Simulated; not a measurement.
# Y2, a composed functional: a self-consistent calculation at fixed positions

Program: an electronic-structure code (development build), plane waves with its own PAW datasets. The cell matches entry 1531279 of the Crystallography Open Database, at 1.045 times its volume per atom.

## Input

Lengths are in Å, energies in eV and positions fractional. Keys for the starting density, mixing and convergence are left out.

```yaml
crystal:
  lattice:
    - [3.71758503, 0.0, 0.0]
    - [-1.85879252, 3.21952546, 0.0]
    - [0.0, 0.0, 5.90118798]
  atoms:
    - { symbol: "Y", position: [0.3333, 0.6667, 0.25] }
    - { symbol: "Y", position: [0.6666, 0.3333, 0.75] }
kpoints:
  mp_grid: { grid: [6, 6, 3], shift: [0.0, 0.0, 0.0] }
magnetization:
  spin_polarized: false
scf:
  occupations: { method: fermi_dirac, width: 0.0431 }
  lower_state_search: "off"
hamiltonian:
  pseudopotentials: { kind: paw }
  xc: { exchange: { pbe: 0.2, b88: 0.8 }, correlation: pbe }
basis:
  ecutwfc: 420
```

## Result

- Free energy: -7719.2684 eV per cell, -3859.6342 eV per atom (its zero depends on the PAW datasets)
- Energy extrapolated to zero smearing: -7719.2587 eV per cell
- Valence electrons: 22
- k-points at the start of the run: 26
- Spin: not polarised

Electrons near each atom are the smooth valence density's integral over a sphere (radii in Å: Y 1.40). The spheres may overlap, only waves up to 11 Å⁻¹ are summed, and the values aren't ionic charges.

| Atom | Electrons |
|---|---|
| Y 1 | 8.79 |
| Y 2 | 8.79 |

Long-wave Fourier components of the smooth valence density, as its integral over the cell times exp(-iG·r), in electrons:

| h k l | d, Å | Re | Im |
|---|---|---|---|
| 0 1 0 | 3.220 | -5.59 | 0.00 |
| 1 0 0 | 3.220 | -5.60 | 0.00 |
| 1 -1 0 | 3.220 | -5.60 | 0.00 |
| 0 0 2 | 2.951 | -10.1 | 0.00 |
| 0 1 1 | 2.826 | 8.35 | 0.00 |
| 0 1 -1 | 2.826 | -8.35 | 0.00 |
| 1 0 1 | 2.826 | -8.35 | 0.00 |
| 1 0 -1 | 2.826 | 8.35 | 0.00 |
| 1 -1 1 | 2.826 | 8.35 | 0.00 |
| 1 -1 -1 | 2.826 | -8.35 | 0.00 |
| 0 1 2 | 2.175 | 3.45 | 0.00 |
| 0 1 -2 | 2.175 | 3.45 | 0.00 |
| 1 0 2 | 2.175 | 3.45 | 0.00 |
| 1 0 -2 | 2.175 | 3.45 | 0.00 |

This state isn't known to be the ground state.
